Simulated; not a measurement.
# Mg4O4NiNLi, PBE: a self-consistent calculation at fixed positions

Program: an electronic-structure code (development build), plane waves with its own PAW datasets. The cell is a stack of two films. It was generated, and needn't be a real material.

## Input

Lengths are in Å, energies in eV and positions fractional. Keys for the starting density, mixing and convergence are left out.

```yaml
crystal:
  lattice:
    - [3.291846, -0.003081, 0.003362]
    - [-0.774715, 3.21112, -0.010398]
    - [0.012535, -0.03694, 12.57449]
  atoms:
    - { symbol: Mg, position: [0.971792, 0.206796, 0.043151], spin: 0.0 }
    - { symbol: Mg, position: [0.200432, 0.847961, 0.208457], spin: 0.0 }
    - { symbol: Mg, position: [0.610719, 0.532713, 0.369252], spin: 0.0 }
    - { symbol: Mg, position: [0.95088, 0.185262, 0.514478], spin: 0.0 }
    - { symbol: O, position: [0.578668, 0.525333, 0.121389], spin: 0.0 }
    - { symbol: O, position: [0.924638, 0.143059, 0.271836], spin: 0.0 }
    - { symbol: O, position: [0.240712, 0.776254, 0.456519], spin: 0.0 }
    - { symbol: O, position: [0.575105, 0.512445, 0.601841], spin: 0.0 }
    - { symbol: Ni, position: [0.470475, 0.073437, 0.738033], spin: 2.0 }
    - { symbol: "N", position: [0.958018, 0.014896, 0.756286], spin: 0.0 }
    - { symbol: Li, position: [0.934382, 0.510564, 0.865258], spin: 0.0 }
kpoints:
  mp_grid: { grid: [6, 6, 2], shift: [0.0, 0.5, 0.0] }
magnetization:
  spin_polarized: true
scf:
  occupations: { method: fermi_dirac, width: 0.0344 }
hamiltonian:
  pseudopotentials: { kind: paw }
  xc: pbe
basis:
  ecutwfc: 420
```

## Result

- Free energy: -16394.4984 eV per cell, -1490.4089 eV per atom (its zero depends on the PAW datasets)
- Energy extrapolated to zero smearing: -16394.4918 eV per cell
- Valence electrons: 90
- k-points at the start of the run: 36
- Spin: collinear, with every site's spin moment under 0.01 μB

Electrons near each atom are the smooth valence density's integral over a sphere (radii in Å: Mg 1.40, O 0.95, Ni 1.38, N 1.02, Li 1.40). The spheres may overlap, only waves up to 11 Å⁻¹ are summed, and the values aren't ionic charges.

| Atom | Electrons |
|---|---|
| Mg 1 | 9.03 |
| Mg 2 | 10.08 |
| Mg 3 | 9.32 |
| Mg 4 | 9.39 |
| O 5 | 5.63 |
| O 6 | 5.75 |
| O 7 | 5.70 |
| O 8 | 5.50 |
| Ni 9 | 18.74 |
| N 10 | 5.05 |
| Li 11 | 2.94 |

Long-wave Fourier components of the smooth valence density, as its integral over the cell times exp(-iG·r), in electrons:

| h k l | d, Å | Re | Im |
|---|---|---|---|
| 0 0 1 | 12.574 | -10.7 | -1.49 |
| 0 0 2 | 6.287 | -12.1 | -8.08 |
| 0 0 3 | 4.191 | -3.72 | -18.7 |
| 0 1 0 | 3.210 | 10.3 | -10.6 |
| 1 0 0 | 3.199 | -1.52 | 2.09 |
| 0 0 4 | 3.144 | 19.0 | -2.04 |
| 0 1 -1 | 3.115 | -7.62 | -15.2 |
| 0 1 1 | 3.106 | 11.9 | 9.69 |
| 1 0 1 | 3.101 | 5.09 | -13.0 |
| 1 0 -1 | 3.100 | 6.88 | 11.0 |
| 0 1 -2 | 2.866 | -12.4 | 0.05 |
| 0 1 2 | 2.852 | -21.3 | -7.40 |
| 1 0 2 | 2.852 | 13.4 | 6.42 |
| 1 0 -2 | 2.851 | 17.5 | 3.37 |

This state isn't known to be the ground state.
